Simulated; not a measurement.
# Cu2C4Rb2, PBE: a self-consistent calculation at fixed positions

Program: an electronic-structure code (development build), plane waves with its own PAW datasets. The cell is a slab in vacuum. It was generated, and needn't be a real material.

## Input

Lengths are in Å, energies in eV and positions fractional. Keys for the starting density, mixing and convergence are left out.

```yaml
crystal:
  lattice:
    - [4.967313, 0.0, 0.0]
    - [-0.001894, -8.358619, 0.0]
    - [0.0, 0.0, 17.893298]
  atoms:
    - { symbol: Cu, position: [0.509476, 0.991378, 0.227039] }
    - { symbol: Cu, position: [0.488364, 0.498468, 0.219197] }
    - { symbol: C, position: [0.499098, 0.505102, 0.118129] }
    - { symbol: C, position: [0.881911, 0.002604, 0.223744] }
    - { symbol: C, position: [0.501979, 0.498567, 0.051285] }
    - { symbol: C, position: [0.128565, 0.00051, 0.225235] }
    - { symbol: Rb, position: [0.99382, 0.257667, 0.082503] }
    - { symbol: Rb, position: [0.992679, 0.745681, 0.086253] }
kpoints:
  mp_grid: { grid: [4, 2, 1], shift: [0.0, 0.0, 0.0] }
magnetization:
  spin_polarized: false
scf:
  occupations: { method: fermi_dirac }
  lower_state_search: "off"
hamiltonian:
  pseudopotentials: { kind: paw }
  xc: pbe
basis:
  ecutwfc: 420
```

## Result

- Free energy: -20782.5366 eV per cell, -2597.8171 eV per atom (its zero depends on the PAW datasets)
- Energy extrapolated to zero smearing: -20782.5305 eV per cell
- Valence electrons: 72
- k-points at the start of the run: 6
- Spin: not polarised

Electrons near each atom are the smooth valence density's integral over a sphere (radii in Å: Cu 1.40, C 1.06, Rb 1.40). The spheres may overlap, only waves up to 11 Å⁻¹ are summed, and the values aren't ionic charges.

| Atom | Electrons |
|---|---|
| Cu 1 | 18.86 |
| Cu 2 | 18.41 |
| C 3 | 4.48 |
| C 4 | 4.35 |
| C 5 | 4.25 |
| C 6 | 4.32 |
| Rb 7 | 7.44 |
| Rb 8 | 7.43 |

Long-wave Fourier components of the smooth valence density, as its integral over the cell times exp(-iG·r), in electrons:

| h k l | d, Å | Re | Im |
|---|---|---|---|
| 0 0 1 | 17.893 | 29.2 | -57.8 |
| 0 0 2 | 8.947 | -30.7 | -34.7 |
| 0 1 0 | 8.359 | -0.59 | 0.84 |
| 0 1 1 | 7.573 | -5.92 | -3.80 |
| 0 1 -1 | 7.573 | -7.84 | 3.94 |
| 0 1 2 | 6.108 | -10.9 | 4.64 |
| 0 1 -2 | 6.108 | -11.8 | -6.65 |
| 0 0 3 | 5.964 | -20.9 | 17.1 |
| 1 0 0 | 4.967 | -23.1 | 0.20 |
| 0 1 3 | 4.855 | -1.51 | 12.3 |
| 0 1 -3 | 4.855 | -0.34 | -13.9 |
| 1 0 1 | 4.786 | -0.03 | 25.7 |
| 1 0 -1 | 4.786 | 0.14 | -24.9 |
| 0 0 4 | 4.473 | 22.2 | 10.9 |

This state isn't known to be the ground state.
